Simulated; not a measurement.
# S3SeLa2K2, r2SCAN: a self-consistent calculation at fixed positions

Program: an electronic-structure code (development build), plane waves with its own PAW datasets. The cell is a crystal's, with a point defect. It was generated, and needn't be a real material.

## Input

Lengths are in Å, energies in eV and positions fractional. Keys for the starting density, mixing and convergence are left out.

```yaml
crystal:
  lattice:
    - [6.609415, 3.823677, 0.006257]
    - [-2.198985, 3.816482, 0.005409]
    - [-2.200335, 1.282085, 7.55655]
  atoms:
    - { symbol: S, position: [0.109746, 0.659834, 0.699271] }
    - { symbol: S, position: [0.616292, 0.178314, 0.756182] }
    - { symbol: Se, position: [0.413799, 0.850689, 0.293487] }
    - { symbol: S, position: [0.822234, 0.42331, 0.302819] }
    - { symbol: La, position: [0.261477, 0.29254, 0.438551] }
    - { symbol: La, position: [0.70238, 0.719656, 0.525312] }
    - { symbol: K, position: [0.967514, 0.120637, 0.949957] }
    - { symbol: K, position: [0.505268, 0.509605, 0.998925] }
kpoints:
  mp_grid: { grid: [3, 4, 3], shift: [0.5, 0.5, 0.0] }
magnetization:
  spin_polarized: false
scf:
  occupations: { method: fermi_dirac, width: 0.0509 }
  lower_state_search: "off"
hamiltonian:
  pseudopotentials: { kind: paw }
  xc: r2scan
basis:
  ecutwfc: 500
```

## Result

- Free energy: -23823.9886 eV per cell, -2977.9986 eV per atom (its zero depends on the PAW datasets)
- Energy extrapolated to zero smearing: -23823.9886 eV per cell
- Valence electrons: 74
- k-points at the start of the run: 18
- Spin: not polarised

Electrons near each atom are the smooth valence density's integral over a sphere (radii in Å: S 1.32, Se 1.40, La 1.40, K 1.40). The spheres may overlap, only waves up to 11 Å⁻¹ are summed, and the values aren't ionic charges.

| Atom | Electrons |
|---|---|
| S 1 | 5.22 |
| S 2 | 5.37 |
| Se 3 | 15.36 |
| S 4 | 5.29 |
| La 5 | 8.08 |
| La 6 | 8.24 |
| K 7 | 7.85 |
| K 8 | 7.86 |

Long-wave Fourier components of the smooth valence density, as its integral over the cell times exp(-iG·r), in electrons:

| h k l | d, Å | Re | Im |
|---|---|---|---|
| 0 0 1 | 7.555 | -9.08 | -8.33 |
| 1 0 0 | 7.532 | -13.7 | -1.07 |
| 1 0 -1 | 5.835 | 11.1 | -8.67 |
| 1 0 1 | 4.943 | -3.90 | 14.4 |
| 0 1 1 | 4.231 | 7.62 | -10.3 |
| 0 1 0 | 4.226 | -0.94 | 4.61 |
| 0 0 2 | 3.777 | -0.32 | 12.7 |
| 2 0 0 | 3.766 | 6.26 | 6.32 |
| 1 1 0 | 3.763 | 1.73 | -13.4 |
| 1 -1 -1 | 3.760 | 0.26 | -4.07 |
| 1 0 -2 | 3.624 | 0.80 | 7.37 |
| 1 1 1 | 3.622 | -0.09 | 5.95 |
| 2 0 -1 | 3.616 | -1.12 | 0.63 |
| 1 -1 0 | 3.612 | -1.35 | 6.66 |

This state isn't known to be the ground state.
